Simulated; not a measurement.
# Te4Ni3, PBE: a self-consistent calculation at fixed positions

Program: an electronic-structure code (development build), plane waves with its own PAW datasets. The cell is a known structure type with other elements put in, then strained and with its atoms displaced. It was generated, and needn't be a real material.

## Input

Lengths are in Å, energies in eV and positions fractional. Keys for the starting density, mixing and convergence are left out.

```yaml
crystal:
  lattice:
    - [3.81711, -0.021861, 0.005512]
    - [-1.927487, 3.249953, -0.001534]
    - [0.028927, -2.155171, 11.258632]
  atoms:
    - { symbol: Te, position: [0.462174, 0.910109, 0.326698] }
    - { symbol: Te, position: [0.53036, 0.113561, 0.673139] }
    - { symbol: Ni, position: [0.974823, 0.99387, 0.000619] }
    - { symbol: Ni, position: [0.142084, 0.314143, 0.439391] }
    - { symbol: Ni, position: [0.815888, 0.67225, 0.564718] }
    - { symbol: Te, position: [0.317415, 0.591846, 0.886835] }
    - { symbol: Te, position: [0.684442, 0.38897, 0.110213] }
kpoints:
  mp_grid: { grid: [6, 6, 2], shift: [0.5, 0.5, 0.0] }
magnetization:
  spin_polarized: false
scf:
  occupations: { method: fermi_dirac }
  lower_state_search: "off"
hamiltonian:
  pseudopotentials: { kind: paw }
  xc: pbe
basis:
  ecutwfc: 420
```

## Result

- Free energy: -45439.4798 eV per cell, -6491.3543 eV per atom (its zero depends on the PAW datasets)
- Energy extrapolated to zero smearing: -45439.4216 eV per cell
- Valence electrons: 118
- k-points at the start of the run: 36
- Spin: not polarised

Electrons near each atom are the smooth valence density's integral over a sphere (radii in Å: Te 1.40, Ni 1.38). The spheres may overlap, only waves up to 11 Å⁻¹ are summed, and the values aren't ionic charges.

| Atom | Electrons |
|---|---|
| Te 1 | 14.14 |
| Te 2 | 14.15 |
| Ni 3 | 18.13 |
| Ni 4 | 17.71 |
| Ni 5 | 17.77 |
| Te 6 | 14.19 |
| Te 7 | 14.20 |

Long-wave Fourier components of the smooth valence density, as its integral over the cell times exp(-iG·r), in electrons:

| h k l | d, Å | Re | Im |
|---|---|---|---|
| 0 0 1 | 11.259 | -5.76 | 0.56 |
| 0 0 2 | 5.630 | 28.9 | -0.66 |
| 0 0 3 | 3.753 | 14.4 | -0.02 |
| 1 -1 0 | 3.289 | 6.93 | 1.58 |
| 1 0 0 | 3.258 | 0.90 | 3.76 |
| 1 -1 1 | 3.245 | 8.68 | 3.69 |
| 0 1 -1 | 3.224 | 12.7 | 2.88 |
| 1 0 -1 | 3.211 | 4.59 | 2.22 |
| 0 1 0 | 3.181 | 1.92 | -2.10 |
| 1 -1 -1 | 3.076 | 0.97 | -1.16 |
| 1 0 1 | 3.054 | 1.92 | -0.38 |
| 0 1 -2 | 3.023 | -2.93 | -0.85 |
| 1 -1 2 | 2.971 | -7.37 | 2.37 |
| 1 0 -2 | 2.941 | -3.90 | 1.81 |

This state isn't known to be the ground state.
